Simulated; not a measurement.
# N2Ag2O2C2, r2SCANh: a self-consistent calculation at fixed positions

Program: an electronic-structure code (development build), plane waves with its own PAW datasets. The cell matches entry 2310529 of the Crystallography Open Database, at 1.021 times its volume per atom.

## Input

Lengths are in Å, energies in eV and positions fractional. Keys for the starting density, mixing and convergence are left out.

```yaml
crystal:
  lattice:
    - [5.511164, 0.0, 0.0]
    - [0.0, 6.416433, 0.0]
    - [0.0, 0.0, 3.43982]
  atoms:
    - { symbol: "N", position: [0.7865, 0.25, 0.2211] }
    - { symbol: "N", position: [0.2135, 0.75, 0.7789] }
    - { symbol: Ag, position: [0.0, 0.0, 0.0] }
    - { symbol: Ag, position: [0.0, 0.5, 0.0] }
    - { symbol: O, position: [0.3772, 0.25, 0.4415] }
    - { symbol: O, position: [0.6228, 0.75, 0.5585] }
    - { symbol: C, position: [0.5792, 0.25, 0.3259] }
    - { symbol: C, position: [0.4208, 0.75, 0.6741] }
kpoints:
  mp_grid: { grid: [2, 2, 4], shift: [0, 0, 0] }
magnetization:
  spin_polarized: false
scf:
  occupations: { method: gaussian, width: 0.0224 }
hamiltonian:
  pseudopotentials: { kind: paw }
  xc: r2scanh
basis:
  ecutwfc: 500
```

## Result

The hybrid ran on the mesh above. Its free energy and density were then corrected to a 3×3×5 mesh, by adding the change that an r2SCAN run showed between the two meshes.

- Free energy: -17613.9368 eV per cell, -2201.7421 eV per atom (its zero depends on the PAW datasets)
- Valence electrons: 68
- k-points at the start of the run: 12
- Spin: not polarised

Electrons near each atom are the smooth valence density's integral over a sphere (radii in Å: N 1.02, Ag 1.40, O 0.95, C 1.06). The spheres may overlap, only waves up to 11 Å⁻¹ are summed, and the values aren't ionic charges.

| Atom | Electrons |
|---|---|
| N 1 | 5.43 |
| N 2 | 5.43 |
| Ag 3 | 18.03 |
| Ag 4 | 18.03 |
| O 5 | 6.02 |
| O 6 | 6.02 |
| C 7 | 5.62 |
| C 8 | 5.62 |

Long-wave Fourier components of the smooth valence density, as its integral over the cell times exp(-iG·r), in electrons:

| h k l | d, Å | Re | Im |
|---|---|---|---|
| 1 0 0 | 5.511 | 21.7 | 0.00 |
| 1 1 0 | 4.181 | 3.54 | 0.00 |
| 1 -1 0 | 4.181 | -3.54 | 0.00 |
| 0 0 1 | 3.440 | 17.8 | 0.00 |
| 0 2 0 | 3.208 | 5.53 | 0.00 |
| 0 1 1 | 3.032 | -13.7 | 0.00 |
| 0 1 -1 | 3.032 | 13.7 | 0.00 |
| 1 0 1 | 2.918 | 38.4 | 0.00 |
| 1 0 -1 | 2.918 | 26.5 | 0.00 |
| 1 2 0 | 2.773 | 31.9 | 0.00 |
| 1 -2 0 | 2.773 | 31.9 | 0.00 |
| 2 0 0 | 2.756 | 20.1 | 0.00 |
| 1 1 1 | 2.656 | 9.09 | 0.00 |
| 1 1 -1 | 2.656 | 2.05 | 0.00 |

This state isn't known to be the ground state.
